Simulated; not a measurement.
# Ti3La, revPBE: a self-consistent calculation at fixed positions

Program: an electronic-structure code (development build), plane waves with its own PAW datasets. The cell is a known structure type with other elements put in, at an estimated volume. It was generated, and needn't be a real material.

## Input

Lengths are in Å, energies in eV and positions fractional. Keys for the starting density, mixing and convergence are left out.

```yaml
crystal:
  lattice:
    - [4.27797072, 0.0, 0.0]
    - [0.0, 4.27797072, 0.0]
    - [0.0, 0.0, 4.27797072]
  atoms:
    - { symbol: Ti, position: [0.0, 0.5, 0.5], spin: 1, spin_axis: [-0.43376, -0.11925, 0.8931] }
    - { symbol: Ti, position: [0.5, 0.0, 0.5], spin: 1, spin_axis: [-0.98953, 0.14402, 0.00969] }
    - { symbol: Ti, position: [0.5, 0.5, 0.0], spin: 1, spin_axis: [-0.54951, 0.79057, 0.27026] }
    - { symbol: La, position: [0.0, 0.0, 0.0] }
kpoints:
  mp_grid: { grid: [4, 4, 4], shift: [0.0, 0.0, 0.0] }
magnetization:
  noncollinear: true
  spin_orbit: false
scf:
  occupations: { method: fermi_dirac }
hamiltonian:
  pseudopotentials: { kind: paw }
  xc: revpbe
basis:
  ecutwfc: 420
```

## Result

- Free energy: -13763.9333 eV per cell, -3440.9833 eV per atom (its zero depends on the PAW datasets)
- Energy extrapolated to zero smearing: -13763.8636 eV per cell
- Valence electrons: 47
- k-points at the start of the run: 27
- Spin: spinor wavefunctions, with every site's spin moment under 0.01 μB

Electrons near each atom are the smooth valence density's integral over a sphere (radii in Å: Ti 1.40, La 1.40). The spheres may overlap, only waves up to 11 Å⁻¹ are summed, and the values aren't ionic charges.

| Atom | Electrons |
|---|---|
| Ti 1 | 10.88 |
| Ti 2 | 10.88 |
| Ti 3 | 10.88 |
| La 4 | 8.63 |

Long-wave Fourier components of the smooth valence density, as its integral over the cell times exp(-iG·r), in electrons:

| h k l | d, Å | Re | Im |
|---|---|---|---|
| 0 0 1 | 4.278 | -2.67 | 0.00 |
| 0 1 0 | 4.278 | -2.67 | 0.00 |
| 1 0 0 | 4.278 | -2.67 | 0.00 |
| 0 1 1 | 3.025 | -3.22 | 0.00 |
| 0 1 -1 | 3.025 | -3.22 | 0.00 |
| 1 0 1 | 3.025 | -3.22 | 0.00 |
| 1 0 -1 | 3.025 | -3.22 | 0.00 |
| 1 1 0 | 3.025 | -3.22 | 0.00 |
| 1 -1 0 | 3.025 | -3.22 | 0.00 |
| 1 1 1 | 2.470 | 20.9 | 0.00 |
| 1 1 -1 | 2.470 | 20.9 | 0.00 |
| 1 -1 1 | 2.470 | 20.9 | 0.00 |
| 1 -1 -1 | 2.470 | 20.9 | 0.00 |
| 0 0 2 | 2.139 | 17.4 | 0.00 |

This state isn't known to be the ground state.
